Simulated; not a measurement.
# Rh2ScSi2, a composed functional: a self-consistent calculation at fixed positions

Program: an electronic-structure code (development build), plane waves with its own PAW datasets. The cell is a known structure type with other elements put in, then strained and with its atoms displaced. It was generated, and needn't be a real material.

## Input

Lengths are in Å, energies in eV and positions fractional. Keys for the starting density, mixing and convergence are left out.

```yaml
crystal:
  lattice:
    - [-0.193886, 4.193586, -0.030017]
    - [4.014631, -0.193886, 0.024223]
    - [1.881757, 2.035311, -4.829322]
  atoms:
    - { symbol: Rh, position: [0.787888, 0.190733, 0.529678], spin: 1.0 }
    - { symbol: Rh, position: [0.328673, 0.732596, 0.497172], spin: 1.0 }
    - { symbol: Sc, position: [0.100214, 0.970498, 0.942231] }
    - { symbol: Si, position: [0.382843, 0.426745, 0.192934] }
    - { symbol: Si, position: [0.632919, 0.634498, 0.743744] }
kpoints:
  mp_grid: { grid: [3, 3, 2], shift: [0, 0, 0] }
magnetization:
  spin_polarized: true
scf:
  occupations: { method: gaussian, width: 0.2628 }
hamiltonian:
  pseudopotentials: { kind: paw }
  xc:
    exchange: hjs_pbesol
    correlation: pbesol
    exx: { coeff: 0.313, omega: 0.213 }
basis:
  ecutwfc: 420
```

## Result

The hybrid ran on the mesh above. Its free energy and density were then corrected to a 5×5×4 mesh, by adding the change that a PBEsol run showed between the two meshes.

- Free energy: -16105.3291 eV per cell, -3221.0658 eV per atom (its zero depends on the PAW datasets)
- Valence electrons: 53
- k-points at the start of the run: 10
- Spin: collinear, with every site's spin moment under 0.01 μB

Electrons near each atom are the smooth valence density's integral over a sphere (radii in Å: Rh 1.40, Sc 1.40, Si 1.40). The spheres may overlap, only waves up to 11 Å⁻¹ are summed, and the values aren't ionic charges.

| Atom | Electrons |
|---|---|
| Rh 1 | 16.69 |
| Rh 2 | 16.61 |
| Sc 3 | 9.37 |
| Si 4 | 3.72 |
| Si 5 | 4.61 |

Long-wave Fourier components of the smooth valence density, as its integral over the cell times exp(-iG·r), in electrons:

| h k l | d, Å | Re | Im |
|---|---|---|---|
| 0 0 1 | 4.826 | -19.3 | 5.59 |
| 1 0 1 | 3.854 | 4.84 | -2.73 |
| 1 0 0 | 3.816 | 0.34 | -3.08 |
| 0 1 0 | 3.711 | 7.66 | 2.69 |
| 0 1 1 | 3.682 | 2.94 | 3.67 |
| 1 -1 0 | 3.037 | -11.4 | 8.28 |
| 1 1 1 | 2.763 | -11.9 | 3.55 |
| 1 -1 1 | 2.591 | 19.4 | -14.1 |
| 1 0 2 | 2.566 | 6.99 | -0.02 |
| 1 -1 -1 | 2.549 | 17.8 | -14.1 |
| 1 0 -1 | 2.533 | 7.44 | -5.70 |
| 0 1 -1 | 2.521 | 1.60 | -2.51 |
| 0 1 2 | 2.494 | 2.35 | 4.10 |
| 0 0 2 | 2.413 | 19.5 | 0.16 |

This state isn't known to be the ground state.
